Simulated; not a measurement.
# I2C2Ca4, a composed functional: a self-consistent calculation at fixed positions

Program: an electronic-structure code (development build), plane waves with its own PAW datasets. The cell is a known structure type with other elements put in, then strained and with its atoms displaced. It was generated, and needn't be a real material.

## Input

Lengths are in Å, energies in eV and positions fractional. Keys for the starting density, mixing and convergence are left out.

```yaml
crystal:
  lattice:
    - [2.055746, 3.42745, 0.045395]
    - [-1.830404, 3.297349, -0.014455]
    - [0.342414, 0.1022, 22.010837]
  atoms:
    - { symbol: I, position: [0.344088, 0.332873, 0.752888] }
    - { symbol: I, position: [0.617503, 0.691227, 0.263244] }
    - { symbol: C, position: [0.978428, 0.974233, 0.000871] }
    - { symbol: C, position: [0.956957, 0.03448, 0.492265] }
    - { symbol: Ca, position: [0.343038, 0.321895, 0.077135] }
    - { symbol: Ca, position: [0.634618, 0.612618, 0.580415] }
    - { symbol: Ca, position: [0.343096, 0.293565, 0.417734] }
    - { symbol: Ca, position: [0.64074, 0.693227, 0.920334] }
kpoints:
  mp_grid: { grid: [5, 6, 1], shift: [0.5, 0.0, 0.5] }
magnetization:
  spin_polarized: false
scf:
  occupations: { method: gaussian, width: 0.1094 }
  lower_state_search: "off"
hamiltonian:
  pseudopotentials: { kind: paw }
  xc: { exchange: r2scan, correlation: pbesol }
basis:
  ecutwfc: 500
```

## Result

- Free energy: -22878.1211 eV per cell, -2859.7651 eV per atom (its zero depends on the PAW datasets)
- Energy extrapolated to zero smearing: -22878.1047 eV per cell
- Valence electrons: 82
- k-points at the start of the run: 16
- Spin: not polarised

Electrons near each atom are the smooth valence density's integral over a sphere (radii in Å: I 1.40, C 1.06, Ca 1.40). The spheres may overlap, only waves up to 11 Å⁻¹ are summed, and the values aren't ionic charges.

| Atom | Electrons |
|---|---|
| I 1 | 15.03 |
| I 2 | 15.04 |
| C 3 | 3.27 |
| C 4 | 3.25 |
| Ca 5 | 8.31 |
| Ca 6 | 8.28 |
| Ca 7 | 8.29 |
| Ca 8 | 8.28 |

Long-wave Fourier components of the smooth valence density, as its integral over the cell times exp(-iG·r), in electrons:

| h k l | d, Å | Re | Im |
|---|---|---|---|
| 0 0 1 | 22.002 | -0.92 | -0.13 |
| 0 0 2 | 11.001 | -4.47 | 3.96 |
| 0 0 3 | 7.334 | 4.05 | -1.09 |
| 0 0 4 | 5.501 | 22.8 | -5.57 |
| 0 0 5 | 4.401 | -3.23 | 0.11 |
| 0 0 6 | 3.667 | -41.8 | 6.55 |
| 1 0 0 | 3.460 | -24.0 | -1.55 |
| 1 0 1 | 3.434 | 8.24 | 0.20 |
| 1 0 -1 | 3.401 | -6.64 | -2.38 |
| 1 1 0 | 3.357 | -13.5 | -0.92 |
| 1 0 2 | 3.330 | 10.7 | 1.06 |
| 1 1 1 | 3.322 | -11.9 | 3.94 |
| 1 1 -1 | 3.314 | 8.06 | 2.09 |
| 1 0 -2 | 3.271 | 12.2 | 3.67 |

This state isn't known to be the ground state.
